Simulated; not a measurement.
# I2Eu2, HSE06: a self-consistent calculation at fixed positions

Program: an electronic-structure code (development build), plane waves with its own PAW datasets. The system is an isolated atom, molecule or cluster in a periodic box.

## Input

Lengths are in Å, energies in eV and positions fractional. Keys for the starting density, mixing and convergence are left out.

```yaml
crystal:
  lattice:
    - [11.219099, 0.0, 0.0]
    - [0.0, 12.45147, 0.0]
    - [0.0, 0.0, 12.827775]
  atoms:
    - { symbol: I, position: [0.622879131, 0.366112295, 0.525125126] }
    - { symbol: Eu, position: [0.377120869, 0.504761821, 0.563905519], spin: 7 }
    - { symbol: Eu, position: [0.42167467, 0.339795729, 0.329827766], spin: 7 }
    - { symbol: I, position: [0.583178576, 0.660204271, 0.670172234] }
kpoints:
  mp_grid: { grid: [1, 1, 1], shift: [0, 0, 0] }
magnetization:
  spin_polarized: true
scf:
  occupations: { method: methfessel_paxton, width: 0.0874 }
  lower_state_search: full
hamiltonian:
  pseudopotentials: { kind: paw }
  xc: hse06
basis:
  ecutwfc: 420
```

## Result

- Free energy: -32574.2810 eV per cell, -8143.5703 eV per atom (its zero depends on the PAW datasets)
- Valence electrons: 68
- k-points at the start of the run: 1
- Spin: collinear
- Total spin moment of the cell: about 0.0 μB

Electrons near each atom are the smooth valence density's integral over a sphere (radii in Å: I 1.40, Eu 1.40). The spheres may overlap, only waves up to 11 Å⁻¹ are summed, and the values aren't ionic charges. The spin moments are the program's own, from other spheres that don't overlap.

| Atom | Electrons | Spin moment, μB |
|---|---|---|
| I 1 | 15.10 | 0.00 |
| Eu 2 | 14.75 | 7.02 |
| Eu 3 | 14.73 | -7.01 |
| I 4 | 15.09 | -0.02 |

Long-wave Fourier components of the smooth valence density, as its integral over the cell times exp(-iG·r), in electrons:

| h k l | d, Å | Re | Im |
|---|---|---|---|
| 0 0 1 | 12.828 | -47.1 | 9.46 |
| 0 1 0 | 12.451 | -44.6 | -11.2 |
| 1 0 0 | 11.219 | -51.6 | 1.41 |
| 0 1 1 | 8.935 | 11.2 | 3.37 |
| 0 1 -1 | 8.935 | 54.6 | 19.1 |
| 1 0 1 | 8.445 | 23.4 | -8.18 |
| 1 0 -1 | 8.445 | 45.7 | 4.98 |
| 1 1 0 | 8.335 | 28.8 | 10.4 |
| 1 -1 0 | 8.335 | 37.4 | -4.95 |
| 1 1 1 | 6.989 | -3.32 | -3.57 |
| 1 1 -1 | 6.989 | -48.5 | -16.1 |
| 1 -1 1 | 6.989 | -35.8 | 10.2 |
| 1 -1 -1 | 6.989 | -7.52 | 0.81 |
| 0 0 2 | 6.414 | 8.67 | -15.3 |

This state isn't known to be the ground state.
